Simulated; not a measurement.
# Ta2Co4, a composed functional: a self-consistent calculation at fixed positions

Program: an electronic-structure code (development build), plane waves with its own PAW datasets. The cell is a known structure type with other elements put in, at an estimated volume. It was generated, and needn't be a real material.

## Input

Lengths are in Å, energies in eV and positions fractional. Keys for the starting density, mixing and convergence are left out.

```yaml
crystal:
  lattice:
    - [0.0, 3.374321, 3.374321]
    - [3.374321, 0.0, 3.374321]
    - [3.374321, 3.374321, 0.0]
  atoms:
    - { symbol: Ta, position: [0.0, 0.0, 0.0] }
    - { symbol: Ta, position: [0.25, 0.25, 0.25] }
    - { symbol: Co, position: [0.625, 0.625, 0.625] }
    - { symbol: Co, position: [0.125, 0.625, 0.625] }
    - { symbol: Co, position: [0.625, 0.625, 0.125] }
    - { symbol: Co, position: [0.625, 0.125, 0.625] }
kpoints:
  mp_grid: { grid: [3, 3, 3], shift: [0, 0, 0] }
magnetization:
  spin_polarized: false
scf:
  occupations: { method: fermi_dirac }
hamiltonian:
  pseudopotentials: { kind: paw }
  xc: { exchange: pbe, correlation: pbe, exx: { coeff: 0.243 } }
basis:
  ecutwfc: 420
```

## Result

The hybrid ran on the mesh above. Its free energy and density were then corrected to a 5×5×5 mesh, by adding the change that a PBE run showed between the two meshes.

- Free energy: -40355.7556 eV per cell, -6725.9593 eV per atom (its zero depends on the PAW datasets)
- Valence electrons: 94
- k-points at the start of the run: 4
- Spin: not polarised

Electrons near each atom are the smooth valence density's integral over a sphere (radii in Å: Ta 1.40, Co 1.39). The spheres may overlap, only waves up to 11 Å⁻¹ are summed, and the values aren't ionic charges.

| Atom | Electrons |
|---|---|
| Ta 1 | 11.15 |
| Ta 2 | 11.15 |
| Co 3 | 17.18 |
| Co 4 | 17.18 |
| Co 5 | 17.18 |
| Co 6 | 17.18 |

Long-wave Fourier components of the smooth valence density, as its integral over the cell times exp(-iG·r), in electrons:

| h k l | d, Å | Re | Im |
|---|---|---|---|
| 0 0 1 | 3.896 | -11.6 | 11.6 |
| 0 1 0 | 3.896 | -11.6 | 11.6 |
| 1 0 0 | 3.896 | -11.6 | 11.6 |
| 1 1 1 | 3.896 | -11.6 | -11.6 |
| 0 1 -1 | 2.386 | 9.34 | 0.00 |
| 1 0 -1 | 2.386 | 9.34 | 0.00 |
| 1 1 2 | 2.386 | 9.34 | 0.00 |
| 1 2 1 | 2.386 | 9.34 | 0.00 |
| 1 -1 0 | 2.386 | 9.34 | 0.00 |
| 2 1 1 | 2.386 | 9.34 | 0.00 |
| 0 1 2 | 2.035 | 17.2 | 17.2 |
| 0 2 1 | 2.035 | 17.2 | 17.2 |
| 1 0 2 | 2.035 | 17.2 | 17.2 |
| 1 1 -1 | 2.035 | 17.2 | -17.2 |

This state isn't known to be the ground state.
